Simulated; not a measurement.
# PdCdH6Cs2, r2SCAN: a self-consistent calculation at fixed positions

Program: an electronic-structure code (development build), plane waves with its own PAW datasets. The cell is a known structure type with other elements put in, at an estimated volume. It was generated, and needn't be a real material.

## Input

Lengths are in Å, energies in eV and positions fractional. Keys for the starting density, mixing and convergence are left out.

```yaml
crystal:
  lattice:
    - [0.0, 6.25794421, 0.0]
    - [6.25794421, 0.0, 0.0]
    - [3.1289721, 3.1289721, -4.5781003]
  atoms:
    - { symbol: Pd, position: [0.0, 0.0, 0.0], spin: 1.0 }
    - { symbol: Cd, position: [0.5, 0.5, 0.0] }
    - { symbol: H, position: [0.288, 0.288, 0.424] }
    - { symbol: H, position: [0.712, 0.712, 0.576] }
    - { symbol: Cs, position: [0.75, 0.25, 0.5] }
    - { symbol: Cs, position: [0.25, 0.75, 0.5] }
    - { symbol: H, position: [0.218, 0.218, 0.0] }
    - { symbol: H, position: [0.218, 0.782, 0.0] }
    - { symbol: H, position: [0.782, 0.782, 0.0] }
    - { symbol: H, position: [0.782, 0.218, 0.0] }
kpoints:
  mp_grid: { grid: [4, 4, 4], shift: [0.0, 0.0, 0.0] }
magnetization:
  spin_polarized: true
scf:
  occupations: { method: cold, width: 0.0107 }
hamiltonian:
  pseudopotentials: { kind: paw }
  xc: r2scan
basis:
  ecutwfc: 500
```

## Result

- Free energy: -26721.9934 eV per cell, -2672.1993 eV per atom (its zero depends on the PAW datasets)
- Energy extrapolated to zero smearing: -26721.9934 eV per cell
- Valence electrons: 62
- k-points at the start of the run: 36 (the crystal's symmetry wasn't imposed)
- Spin: collinear, with every site's spin moment under 0.01 μB

Electrons near each atom are the smooth valence density's integral over a sphere (radii in Å: Pd 1.40, Cd 1.40, H 0.66, Cs 1.40). The spheres may overlap, only waves up to 11 Å⁻¹ are summed, and the values aren't ionic charges.

| Atom | Electrons |
|---|---|
| Pd 1 | 17.10 |
| Cd 2 | 18.65 |
| H 3 | 0.59 |
| H 4 | 0.59 |
| Cs 5 | 6.70 |
| Cs 6 | 6.70 |
| H 7 | 0.59 |
| H 8 | 0.59 |
| H 9 | 0.59 |
| H 10 | 0.59 |

Long-wave Fourier components of the smooth valence density, as its integral over the cell times exp(-iG·r), in electrons:

| h k l | d, Å | Re | Im |
|---|---|---|---|
| 0 1 0 | 5.167 | -1.41 | 0.00 |
| 1 0 0 | 5.167 | -1.41 | 0.00 |
| 0 1 1 | 5.167 | -1.41 | 0.00 |
| 1 0 1 | 5.167 | -1.41 | 0.00 |
| 0 0 1 | 4.578 | 22.5 | 0.00 |
| 1 1 1 | 4.425 | 22.4 | 0.00 |
| 1 -1 0 | 4.425 | 22.4 | 0.00 |
| 1 1 0 | 3.182 | 31.5 | 0.00 |
| 1 -1 1 | 3.182 | 31.5 | 0.00 |
| 1 -1 -1 | 3.182 | 31.5 | 0.00 |
| 1 1 2 | 3.182 | 31.5 | 0.00 |
| 0 2 1 | 3.129 | 31.1 | 0.00 |
| 2 0 1 | 3.129 | 31.1 | 0.00 |
| 0 1 -1 | 2.743 | -0.36 | 0.00 |

This state isn't known to be the ground state.
